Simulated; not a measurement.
# SnErPd2, PBE with spin-orbit coupling: a self-consistent calculation at fixed positions

Program: an electronic-structure code (development build), plane waves with its own PAW datasets. The cell matches entry 1524842 of the Crystallography Open Database, at 0.963 times its volume per atom.

## Input

Lengths are in Å, energies in eV and positions fractional. Keys for the starting density, mixing and convergence are left out.

```yaml
crystal:
  lattice:
    - [0.0, 3.30441112, 3.30441112]
    - [3.30441112, 0.0, 3.30441112]
    - [3.30441112, 3.30441112, 0.0]
  atoms:
    - { symbol: Sn, position: [0.5, 0.5, 0.5] }
    - { symbol: Er, position: [0.0, 0.0, 0.0], spin: 3, spin_axis: [-0.11731, -0.10244, -0.9878] }
    - { symbol: Pd, position: [0.25, 0.25, 0.25], spin: 1, spin_axis: [-0.11731, -0.10244, -0.9878] }
    - { symbol: Pd, position: [0.75, 0.75, 0.75], spin: 1, spin_axis: [-0.11731, -0.10244, -0.9878] }
kpoints:
  mp_grid: { grid: [5, 5, 5], shift: [0.0, 0.0, 0.0] }
magnetization:
  noncollinear: true
  spin_orbit: true
scf:
  occupations: { method: fermi_dirac }
hamiltonian:
  pseudopotentials: { kind: paw_fr }
  xc: pbe
basis:
  ecutwfc: 420
```

## Result

- Free energy: -32080.6860 eV per cell, -8020.1715 eV per atom (its zero depends on the PAW datasets)
- Energy extrapolated to zero smearing: -32080.6106 eV per cell
- Valence electrons: 72
- k-points at the start of the run: 63
- Spin: spinor wavefunctions
- Total spin moment of the cell: about (-0.2, -1.1, -2.0) μB

Electrons near each atom are the smooth valence density's integral over a sphere (radii in Å: Sn 1.40, Er 1.40, Pd 1.40). The spheres may overlap, only waves up to 11 Å⁻¹ are summed, and the values aren't ionic charges. The spin moments are the program's own, under a smooth weight round each atom that overlaps its neighbours', so an atom can show some of a neighbour's spin and they needn't add up to the total.

| Atom | Electrons | Spin moment (x, y, z), μB |
|---|---|---|
| Sn 1 | 12.39 | 0.00, 0.00, 0.00 |
| Er 2 | 20.11 | -0.21, -1.09, -1.93 |
| Pd 3 | 17.40 | 0.00, 0.00, -0.01 |
| Pd 4 | 17.40 | 0.00, 0.00, -0.01 |

Long-wave Fourier components of the smooth valence density, as its integral over the cell times exp(-iG·r), in electrons:

| h k l | d, Å | Re | Im |
|---|---|---|---|
| 0 1 0 | 3.816 | 6.82 | 0.00 |
| 1 0 0 | 3.816 | 6.82 | 0.00 |
| 1 1 1 | 3.816 | 6.82 | 0.00 |
| 0 0 1 | 3.816 | 6.82 | 0.00 |
| 1 1 0 | 3.304 | -0.89 | 0.00 |
| 0 1 1 | 3.304 | -0.89 | 0.00 |
| 1 0 1 | 3.304 | -0.89 | 0.00 |
| 1 -1 0 | 2.337 | 36.4 | 0.00 |
| 1 2 1 | 2.337 | 36.4 | 0.00 |
| 2 1 1 | 2.337 | 36.4 | 0.00 |
| 0 1 -1 | 2.337 | 36.4 | 0.00 |
| 1 0 -1 | 2.337 | 36.4 | 0.00 |
| 1 1 2 | 2.337 | 36.4 | 0.00 |
| 2 2 1 | 1.993 | 4.96 | 0.00 |

This state isn't known to be the ground state. An open f shell has many self-consistent states, and a run often ends in a higher one.
